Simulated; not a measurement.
# S8CuFeCr4, r2SCAN: a self-consistent calculation at fixed positions

Program: an electronic-structure code (development build), plane waves with its own PAW datasets. The cell is a slab in vacuum. It was generated, and needn't be a real material.

## Input

Lengths are in Å, energies in eV and positions fractional. Keys for the starting density, mixing and convergence are left out.

```yaml
crystal:
  lattice:
    - [6.732158, 0.0, 0.0]
    - [3.279403, 5.79246, 0.0]
    - [0.0, 0.0, 21.94113292]
  atoms:
    - { symbol: S, position: [0.861771, 0.8852, 0.5774175] }
    - { symbol: S, position: [0.888129, 0.412564, 0.58213346] }
    - { symbol: S, position: [0.445598, 0.886532, 0.58194933] }
    - { symbol: S, position: [0.723272, 0.74602, 0.45870193] }
    - { symbol: S, position: [0.218104, 0.247233, 0.45739355] }
    - { symbol: S, position: [0.21158, 0.734727, 0.44895606] }
    - { symbol: S, position: [0.692299, 0.259927, 0.46154767] }
    - { symbol: S, position: [0.388504, 0.402673, 0.58049695] }
    - { symbol: Cu, position: [0.070724, 0.063389, 0.61259977] }
    - { symbol: Fe, position: [0.03849, 0.054512, 0.41346515] }
    - { symbol: Cr, position: [0.555798, 0.561867, 0.51853627] }
    - { symbol: Cr, position: [0.557657, 0.0766, 0.51675989] }
    - { symbol: Cr, position: [0.04066, 0.594661, 0.51595079] }
    - { symbol: Cr, position: [0.390019, 0.39139, 0.38740023] }
kpoints:
  mp_grid: { grid: [3, 3, 1], shift: [0.0, 0.0, 0.0] }
magnetization:
  spin_polarized: false
scf:
  occupations: { method: fermi_dirac }
  lower_state_search: "off"
hamiltonian:
  pseudopotentials: { kind: paw }
  xc: r2scan
efield:
  axis: 3
  dipole_correction: true
basis:
  ecutwfc: 500
```

## Result

- Free energy: -31891.4839 eV per cell, -2277.9631 eV per atom (its zero depends on the PAW datasets)
- Energy extrapolated to zero smearing: -31891.1673 eV per cell
- Valence electrons: 139
- k-points at the start of the run: 5
- Spin: not polarised

Electrons near each atom are the smooth valence density's integral over a sphere (radii in Å: S 1.32, Cu 1.40, Fe 1.40, Cr 1.40). The spheres may overlap, only waves up to 11 Å⁻¹ are summed, and the values aren't ionic charges.

| Atom | Electrons |
|---|---|
| S 1 | 5.47 |
| S 2 | 5.38 |
| S 3 | 5.39 |
| S 4 | 5.46 |
| S 5 | 5.44 |
| S 6 | 5.66 |
| S 7 | 5.68 |
| S 8 | 5.34 |
| Cu 9 | 18.56 |
| Fe 10 | 15.80 |
| Cr 11 | 13.67 |
| Cr 12 | 13.95 |
| Cr 13 | 13.78 |
| Cr 14 | 13.05 |

Long-wave Fourier components of the smooth valence density, as its integral over the cell times exp(-iG·r), in electrons:

| h k l | d, Å | Re | Im |
|---|---|---|---|
| 0 0 1 | 21.941 | -123 | 4.68 |
| 0 0 2 | 10.971 | 83.1 | -7.40 |
| 0 0 3 | 7.314 | -35.1 | 7.26 |
| 1 0 0 | 5.858 | 7.25 | -11.3 |
| 0 1 0 | 5.793 | 7.85 | -12.3 |
| 1 1 0 | 5.783 | 15.6 | 2.90 |
| 1 0 1 | 5.660 | -7.98 | 14.2 |
| 1 0 -1 | 5.660 | -0.13 | 0.38 |
| 0 1 1 | 5.601 | -8.38 | 16.4 |
| 0 1 -1 | 5.601 | -0.82 | 0.40 |
| 1 1 1 | 5.592 | 0.28 | -6.37 |
| 1 1 -1 | 5.592 | -22.2 | -1.85 |
| 0 0 4 | 5.485 | -2.53 | -5.08 |
| 1 0 2 | 5.168 | 2.52 | -5.77 |

This state isn't known to be the ground state.
